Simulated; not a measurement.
# Sb2F12Na2, BLYP: a self-consistent calculation at fixed positions

Program: an electronic-structure code (development build), plane waves with its own PAW datasets. The cell is disordered. It was generated, and needn't be a real material.

## Input

Lengths are in Å, energies in eV and positions fractional. Keys for the starting density, mixing and convergence are left out.

```yaml
crystal:
  lattice:
    - [7.437896, 0.126393, 0.872168]
    - [0.651769, 6.30514, 0.009121]
    - [1.458883, 0.197985, 6.372545]
  atoms:
    - { symbol: Sb, position: [0.167192, 0.198301, 0.569403] }
    - { symbol: Sb, position: [0.528153, 0.273644, 0.742822] }
    - { symbol: F, position: [0.214235, 0.812455, 0.761105] }
    - { symbol: F, position: [0.241253, 0.257289, 0.133388] }
    - { symbol: F, position: [0.838972, 0.126494, 0.036289] }
    - { symbol: F, position: [0.120213, 0.976744, 0.120801] }
    - { symbol: F, position: [0.955411, 0.719535, 0.971516] }
    - { symbol: F, position: [0.225845, 0.610812, 0.023029] }
    - { symbol: F, position: [0.400738, 0.863152, 0.930156] }
    - { symbol: F, position: [0.857317, 0.132386, 0.348555] }
    - { symbol: F, position: [0.84134, 0.008446, 0.745001] }
    - { symbol: F, position: [0.500791, 0.848918, 0.583876] }
    - { symbol: F, position: [0.830927, 0.396416, 0.834356] }
    - { symbol: F, position: [0.606354, 0.03424, 0.299699] }
    - { symbol: Na, position: [0.906789, 0.667576, 0.437934] }
    - { symbol: Na, position: [0.51836, 0.523263, 0.235857] }
kpoints:
  mp_grid: { grid: [3, 3, 3], shift: [0.0, 0.0, 0.5] }
magnetization:
  spin_polarized: false
scf:
  occupations: { method: gaussian, width: 0.0531 }
  lower_state_search: "off"
hamiltonian:
  pseudopotentials: { kind: paw }
  xc: blyp
basis:
  ecutwfc: 420
```

## Result

- Free energy: -25685.7271 eV per cell, -1605.3579 eV per atom (its zero depends on the PAW datasets)
- Energy extrapolated to zero smearing: -25685.7024 eV per cell
- Valence electrons: 132
- k-points at the start of the run: 14
- Spin: not polarised

Electrons near each atom are the smooth valence density's integral over a sphere (radii in Å: Sb 1.40, F 0.96, Na 1.40). The spheres may overlap, only waves up to 11 Å⁻¹ are summed, and the values aren't ionic charges.

| Atom | Electrons |
|---|---|
| Sb 1 | 12.46 |
| Sb 2 | 12.45 |
| F 3 | 6.43 |
| F 4 | 6.50 |
| F 5 | 6.38 |
| F 6 | 6.40 |
| F 7 | 6.41 |
| F 8 | 6.46 |
| F 9 | 6.44 |
| F 10 | 6.46 |
| F 11 | 6.49 |
| F 12 | 6.48 |
| F 13 | 6.53 |
| F 14 | 6.46 |
| Na 15 | 8.04 |
| Na 16 | 8.05 |

Long-wave Fourier components of the smooth valence density, as its integral over the cell times exp(-iG·r), in electrons:

| h k l | d, Å | Re | Im |
|---|---|---|---|
| 1 0 0 | 7.015 | 3.95 | -3.34 |
| 0 1 0 | 6.293 | 18.1 | -9.97 |
| 0 0 1 | 6.161 | 8.48 | 9.47 |
| 1 0 1 | 5.651 | 6.69 | -10.5 |
| 1 1 0 | 4.956 | 10.9 | 4.30 |
| 1 -1 0 | 4.453 | -1.11 | -1.49 |
| 0 1 1 | 4.437 | -2.83 | 10.3 |
| 1 1 1 | 4.432 | 21.5 | 8.62 |
| 0 1 -1 | 4.369 | -5.67 | 5.22 |
| 1 0 -1 | 4.015 | 2.39 | -4.07 |
| 1 -1 1 | 4.009 | 0.87 | -17.3 |
| 2 0 1 | 3.606 | -16.2 | 7.79 |
| 2 0 0 | 3.508 | 2.21 | 6.71 |
| 1 1 -1 | 3.466 | 16.5 | 4.25 |

This state isn't known to be the ground state.
